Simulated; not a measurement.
# O4S2Sc4, r2SCAN: a self-consistent calculation at fixed positions

Program: an electronic-structure code (development build), plane waves with its own PAW datasets. The cell is strained, with displaced atoms. It was generated, and needn't be a real material. It carries a charge of +1 e.

## Input

Lengths are in Å, energies in eV and positions fractional. Keys for the starting density, mixing and convergence are left out.

```yaml
crystal:
  lattice:
    - [1.654622, 2.918721, 0.076411]
    - [-1.712894, 2.952364, 0.099949]
    - [-0.083723, 0.362171, 12.371889]
  atoms:
    - { symbol: O, position: [0.354531, 0.334947, 0.063407] }
    - { symbol: O, position: [0.681027, 0.648066, 0.57426] }
    - { symbol: O, position: [0.330544, 0.333859, 0.422889] }
    - { symbol: O, position: [0.657681, 0.656728, 0.935888] }
    - { symbol: S, position: [0.002601, 0.016412, 0.24816] }
    - { symbol: S, position: [0.999691, 0.981758, 0.743603] }
    - { symbol: Sc, position: [0.342881, 0.345714, 0.89561] }
    - { symbol: Sc, position: [0.648261, 0.694959, 0.388498] }
    - { symbol: Sc, position: [0.32943, 0.312401, 0.607757] }
    - { symbol: Sc, position: [0.653295, 0.660214, 0.110829] }
kpoints:
  mp_grid: { grid: [6, 6, 2], shift: [0.5, 0.5, 0.5] }
magnetization:
  spin_polarized: false
scf:
  occupations: { method: fermi_dirac, width: 0.016 }
  lower_state_search: "off"
hamiltonian:
  pseudopotentials: { kind: paw }
  xc: r2scan
total_charge: 1
basis:
  ecutwfc: 500
```

## Result

- Free energy: -12680.5835 eV per cell, -1268.0583 eV per atom (its zero depends on the PAW datasets)
- Energy extrapolated to zero smearing: -12680.5823 eV per cell
- Valence electrons: 79
- k-points at the start of the run: 36
- Spin: not polarised

Electrons near each atom are the smooth valence density's integral over a sphere (radii in Å: O 0.95, S 1.32, Sc 1.40). The spheres may overlap, only waves up to 11 Å⁻¹ are summed, and the values aren't ionic charges.

| Atom | Electrons |
|---|---|
| O 1 | 5.83 |
| O 2 | 5.83 |
| O 3 | 5.83 |
| O 4 | 5.83 |
| S 5 | 5.50 |
| S 6 | 5.42 |
| Sc 7 | 10.15 |
| Sc 8 | 10.14 |
| Sc 9 | 10.20 |
| Sc 10 | 10.11 |

Long-wave Fourier components of the smooth valence density, as the integral over the cell of the density times exp(-iG·r), in electrons:

| h k l | d, Å | Re | Im |
|---|---|---|---|
| 0 0 1 | 12.355 | 0.39 | -0.60 |
| 0 0 2 | 6.177 | 12.1 | -0.46 |
| 0 0 3 | 4.118 | 3.17 | 0.72 |
| 0 0 4 | 3.089 | -21.4 | 0.86 |
| 0 1 0 | 2.944 | -16.0 | -0.16 |
| 1 1 0 | 2.931 | -14.9 | -0.38 |
| 1 0 0 | 2.896 | -17.7 | -0.23 |
| 0 1 1 | 2.891 | 4.80 | -0.34 |
| 1 1 1 | 2.891 | -4.50 | 0.42 |
| 0 1 -1 | 2.838 | -8.48 | 0.47 |
| 1 0 1 | 2.831 | 4.67 | 1.19 |
| 1 1 -1 | 2.815 | 9.54 | 0.54 |
| 1 0 -1 | 2.808 | -7.61 | -0.69 |
| 1 1 2 | 2.711 | -13.0 | 0.52 |

This state isn't known to be the ground state.
